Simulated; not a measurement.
# O6Ti2Fe2, revPBE +U: a self-consistent calculation at fixed positions

Program: an electronic-structure code (development build), plane waves with its own PAW datasets. The cell matches entry 1539090 of the Crystallography Open Database, at 1.044 times its volume per atom.

## Input

Lengths are in Å, energies in eV and positions fractional. Keys for the starting density, mixing and convergence are left out.

```yaml
crystal:
  lattice:
    - [2.370262, -1.679479, -4.26572]
    - [0.0, 2.904954, -4.26572]
    - [3.248362, 1.679479, 4.26572]
  atoms:
    - { symbol: O, position: [0.555, 0.96, 0.75] }
    - { symbol: O, position: [0.235, 0.555, 0.75] }
    - { symbol: O, position: [0.96, 0.235, 0.75] }
    - { symbol: O, position: [0.445, 0.04, 0.25] }
    - { symbol: O, position: [0.765, 0.445, 0.25] }
    - { symbol: O, position: [0.04, 0.765, 0.25] }
    - { symbol: Ti, position: [0.142, 0.142, 0.426] }
    - { symbol: Ti, position: [0.858, 0.858, 0.574] }
    - { symbol: Fe, position: [0.358, 0.358, 0.074] }
    - { symbol: Fe, position: [0.642, 0.642, 0.926] }
kpoints:
  mp_grid: { grid: [4, 4, 4], shift: [0.0, 0.0, 0.0] }
magnetization:
  spin_polarized: false
scf:
  occupations: { method: fermi_dirac }
  lower_state_search: "off"
hamiltonian:
  pseudopotentials: { kind: paw }
  xc: revpbe
  hubbard:
    projectors: all-electron-ortho-atomic
    sites:
      - { species: Fe, l: d, u_eff: 6.05 }
      - { species: Ti, l: d, u_eff: 6.37 }
basis:
  ecutwfc: 420
```

## Result

- Free energy: -17375.0137 eV per cell, -1737.5014 eV per atom (its zero depends on the PAW datasets)
- Energy extrapolated to zero smearing: -17375.0137 eV per cell
- Valence electrons: 92
- k-points at the start of the run: 14
- Spin: not polarised

Electrons near each atom are the smooth valence density's integral over a sphere (radii in Å: O 0.95, Ti 1.40, Fe 1.40). The spheres may overlap, only waves up to 11 Å⁻¹ are summed, and the values aren't ionic charges.

| Atom | Electrons |
|---|---|
| O 1 | 5.73 |
| O 2 | 5.73 |
| O 3 | 5.73 |
| O 4 | 5.73 |
| O 5 | 5.73 |
| O 6 | 5.73 |
| Ti 7 | 11.27 |
| Ti 8 | 11.27 |
| Fe 9 | 15.59 |
| Fe 10 | 15.59 |

Eigenvalues of the Hubbard occupation matrices (for one spin):

- Ti 7 3d: 0.12 0.12 0.13 0.30 0.30
- Ti 8 3d: 0.12 0.12 0.13 0.30 0.30
- Fe 9 3d: 0.12 0.12 0.99 0.99 0.99
- Fe 10 3d: 0.12 0.12 0.99 0.99 0.99

Long-wave Fourier components of the smooth valence density, as its integral over the cell times exp(-iG·r), in electrons:

| h k l | d, Å | Re | Im |
|---|---|---|---|
| 0 0 1 | 4.763 | 7.85 | 0.00 |
| 0 1 0 | 4.266 | -4.31 | 0.00 |
| 1 0 0 | 4.266 | -4.31 | 0.00 |
| 1 1 -1 | 4.266 | -4.31 | 0.00 |
| 0 1 -1 | 3.789 | -13.0 | 0.00 |
| 1 0 -1 | 3.789 | -13.0 | 0.00 |
| 1 1 0 | 3.789 | -13.0 | 0.00 |
| 0 1 1 | 2.791 | -28.4 | 0.00 |
| 1 0 1 | 2.791 | -28.4 | 0.00 |
| 1 1 -2 | 2.791 | -28.4 | 0.00 |
| 1 2 -1 | 2.580 | 21.8 | 0.00 |
| 1 -1 0 | 2.580 | 21.8 | 0.00 |
| 2 1 -1 | 2.580 | 21.8 | 0.00 |
| 0 1 -2 | 2.408 | 1.09 | 0.00 |

This state isn't known to be the ground state.
